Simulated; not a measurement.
# S2Si2Zr2, r2SCAN: a self-consistent calculation at fixed positions

Program: an electronic-structure code (development build), plane waves with its own PAW datasets. The cell matches entry 1527641 of the Crystallography Open Database, at 1.023 times its volume per atom.

## Input

Lengths are in Å, energies in eV and positions fractional. Keys for the starting density, mixing and convergence are left out.

```yaml
crystal:
  lattice:
    - [3.57076288, 0.0, 0.0]
    - [0.0, 3.57076288, 0.0]
    - [0.0, 0.0, 8.11582815]
  atoms:
    - { symbol: S, position: [0.0, 0.5, 0.622] }
    - { symbol: S, position: [0.5, 0.0, 0.378] }
    - { symbol: Si, position: [0.0, 0.0, 0.0] }
    - { symbol: Si, position: [0.5, 0.5, 0.0] }
    - { symbol: Zr, position: [0.0, 0.5, 0.2725] }
    - { symbol: Zr, position: [0.5, 0.0, 0.7275] }
kpoints:
  mp_grid: { grid: [5, 5, 3], shift: [0.0, 0.0, 0.0] }
magnetization:
  spin_polarized: false
scf:
  occupations: { method: methfessel_paxton, width: 0.0512 }
  lower_state_search: "off"
hamiltonian:
  pseudopotentials: { kind: paw }
  xc: r2scan
basis:
  ecutwfc: 500
```

## Result

- Free energy: -11487.8754 eV per cell, -1914.6459 eV per atom (its zero depends on the PAW datasets)
- Energy extrapolated to zero smearing: -11487.8757 eV per cell
- Valence electrons: 44
- k-points at the start of the run: 12
- Spin: not polarised

Electrons near each atom are the smooth valence density's integral over a sphere (radii in Å: S 1.32, Si 1.40, Zr 1.40). The spheres may overlap, only waves up to 11 Å⁻¹ are summed, and the values aren't ionic charges.

| Atom | Electrons |
|---|---|
| S 1 | 5.51 |
| S 2 | 5.51 |
| Si 3 | 3.58 |
| Si 4 | 3.58 |
| Zr 5 | 10.03 |
| Zr 6 | 10.03 |

Long-wave Fourier components of the smooth valence density, as its integral over the cell times exp(-iG·r), in electrons:

| h k l | d, Å | Re | Im |
|---|---|---|---|
| 0 0 1 | 8.116 | -3.94 | 0.00 |
| 0 0 2 | 4.058 | -10.7 | 0.00 |
| 0 1 1 | 3.268 | 0.00 | 8.60 |
| 0 1 -1 | 3.268 | 0.00 | -8.60 |
| 1 0 1 | 3.268 | 0.00 | -8.60 |
| 1 0 -1 | 3.268 | 0.00 | 8.60 |
| 0 0 3 | 2.705 | 8.37 | 0.00 |
| 0 1 2 | 2.681 | 0.00 | 1.54 |
| 0 1 -2 | 2.681 | 0.00 | -1.54 |
| 1 0 2 | 2.681 | 0.00 | -1.54 |
| 1 0 -2 | 2.681 | 0.00 | 1.54 |
| 1 1 0 | 2.525 | -11.9 | 0.00 |
| 1 -1 0 | 2.525 | -11.9 | 0.00 |
| 1 1 1 | 2.411 | 4.48 | 0.00 |

This state isn't known to be the ground state.
